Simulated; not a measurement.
# RbCd4P3, r2SCAN: a self-consistent calculation at fixed positions

Program: an electronic-structure code (development build), plane waves with its own PAW datasets. The cell is a known structure type with other elements put in, at an estimated volume. It was generated, and needn't be a real material.

## Input

Lengths are in Å, energies in eV and positions fractional. Keys for the starting density, mixing and convergence are left out.

```yaml
crystal:
  lattice:
    - [4.414807, 0.0, 0.0]
    - [-2.207403, 3.82334, 0.0]
    - [-2.207403, 1.274447, 11.960025]
  atoms:
    - { symbol: Rb, position: [0.5, 0.5, 0.5] }
    - { symbol: Cd, position: [0.09027, 0.90973, 0.27081] }
    - { symbol: Cd, position: [0.90973, 0.09027, 0.72919] }
    - { symbol: Cd, position: [0.30177, 0.69823, 0.90531] }
    - { symbol: Cd, position: [0.69823, 0.30177, 0.09469] }
    - { symbol: P, position: [0.22904, 0.77096, 0.68712] }
    - { symbol: P, position: [0.77096, 0.22904, 0.31288] }
    - { symbol: P, position: [0.0, 0.0, 0.0] }
kpoints:
  mp_grid: { grid: [5, 5, 2], shift: [0.0, 0.0, 0.0] }
magnetization:
  spin_polarized: false
scf:
  occupations: { method: fermi_dirac }
  lower_state_search: "off"
hamiltonian:
  pseudopotentials: { kind: paw }
  xc: r2scan
basis:
  ecutwfc: 500
```

## Result

- Free energy: -38630.4871 eV per cell, -4828.8109 eV per atom (its zero depends on the PAW datasets)
- Energy extrapolated to zero smearing: -38630.4830 eV per cell
- Valence electrons: 104
- k-points at the start of the run: 18
- Spin: not polarised

Electrons near each atom are the smooth valence density's integral over a sphere (radii in Å: Rb 1.40, Cd 1.40, P 1.39). The spheres may overlap, only waves up to 11 Å⁻¹ are summed, and the values aren't ionic charges.

| Atom | Electrons |
|---|---|
| Rb 1 | 7.50 |
| Cd 2 | 18.76 |
| Cd 3 | 18.76 |
| Cd 4 | 18.67 |
| Cd 5 | 18.67 |
| P 6 | 4.50 |
| P 7 | 4.50 |
| P 8 | 4.41 |

Long-wave Fourier components of the smooth valence density, as its integral over the cell times exp(-iG·r), in electrons:

| h k l | d, Å | Re | Im |
|---|---|---|---|
| 0 0 1 | 11.960 | 19.7 | 0.00 |
| 0 0 2 | 5.980 | -15.8 | 0.00 |
| 0 0 3 | 3.987 | 8.15 | 0.00 |
| 0 1 0 | 3.802 | 14.2 | 0.00 |
| 1 -1 -1 | 3.802 | 14.2 | 0.00 |
| 1 0 0 | 3.802 | 14.2 | 0.00 |
| 0 1 1 | 3.739 | -8.59 | 0.00 |
| 1 0 -1 | 3.739 | -8.59 | 0.00 |
| 1 -1 0 | 3.739 | -8.59 | 0.00 |
| 0 1 -1 | 3.517 | 0.60 | 0.00 |
| 1 -1 -2 | 3.517 | 0.60 | 0.00 |
| 1 0 1 | 3.517 | 0.60 | 0.00 |
| 0 1 2 | 3.374 | -56.1 | 0.00 |
| 1 0 -2 | 3.374 | -56.1 | 0.00 |

This state isn't known to be the ground state.
